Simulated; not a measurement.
# CsScS2, r2SCAN: a self-consistent calculation at fixed positions

Program: an electronic-structure code (development build), plane waves with its own PAW datasets. The cell is a known structure type with other elements put in, then strained and with its atoms displaced. It was generated, and needn't be a real material.

## Input

Lengths are in Å, energies in eV and positions fractional. Keys for the starting density, mixing and convergence are left out.

```yaml
crystal:
  lattice:
    - [1.919348, 3.319598, 0.051776]
    - [-1.847683, 3.278223, -0.002327]
    - [0.082795, -2.142974, 7.416328]
  atoms:
    - { symbol: Cs, position: [0.993693, 0.00337, 0.997248] }
    - { symbol: Sc, position: [0.521093, 0.488041, 0.492143] }
    - { symbol: S, position: [0.237507, 0.208569, 0.671017] }
    - { symbol: S, position: [0.789629, 0.772627, 0.308208] }
kpoints:
  mp_grid: { grid: [6, 6, 3], shift: [0.5, 0.5, 0.5] }
magnetization:
  spin_polarized: false
scf:
  occupations: { method: fermi_dirac }
  lower_state_search: "off"
hamiltonian:
  pseudopotentials: { kind: paw }
  xc: r2scan
basis:
  ecutwfc: 500
```

## Result

- Free energy: -9645.6658 eV per cell, -2411.4165 eV per atom (its zero depends on the PAW datasets)
- Energy extrapolated to zero smearing: -9645.6658 eV per cell
- Valence electrons: 32
- k-points at the start of the run: 54
- Spin: not polarised

Electrons near each atom are the smooth valence density's integral over a sphere (radii in Å: Cs 1.40, Sc 1.40, S 1.32). The spheres may overlap, only waves up to 11 Å⁻¹ are summed, and the values aren't ionic charges.

| Atom | Electrons |
|---|---|
| Cs 1 | 6.77 |
| Sc 2 | 9.58 |
| S 3 | 5.49 |
| S 4 | 5.50 |

Long-wave Fourier components of the smooth valence density, as its integral over the cell times exp(-iG·r), in electrons:

| h k l | d, Å | Re | Im |
|---|---|---|---|
| 0 0 1 | 7.430 | -6.92 | -0.65 |
| 0 0 2 | 3.715 | 6.76 | 0.25 |
| 1 0 0 | 3.280 | -2.08 | 0.94 |
| 1 1 -1 | 3.256 | -2.72 | 0.67 |
| 0 1 0 | 3.199 | -1.94 | -0.49 |
| 1 1 0 | 3.175 | 4.30 | -0.17 |
| 1 0 -1 | 3.137 | 4.06 | -0.26 |
| 0 1 -1 | 3.126 | 4.03 | 0.08 |
| 1 0 1 | 2.881 | 13.0 | -0.42 |
| 1 1 -2 | 2.820 | 12.7 | -1.64 |
| 0 1 1 | 2.780 | 12.1 | 1.19 |
| 1 1 1 | 2.670 | -0.34 | 0.26 |
| 0 1 -2 | 2.643 | -0.86 | -0.18 |
| 1 0 -2 | 2.613 | -0.70 | 0.71 |

This state isn't known to be the ground state.
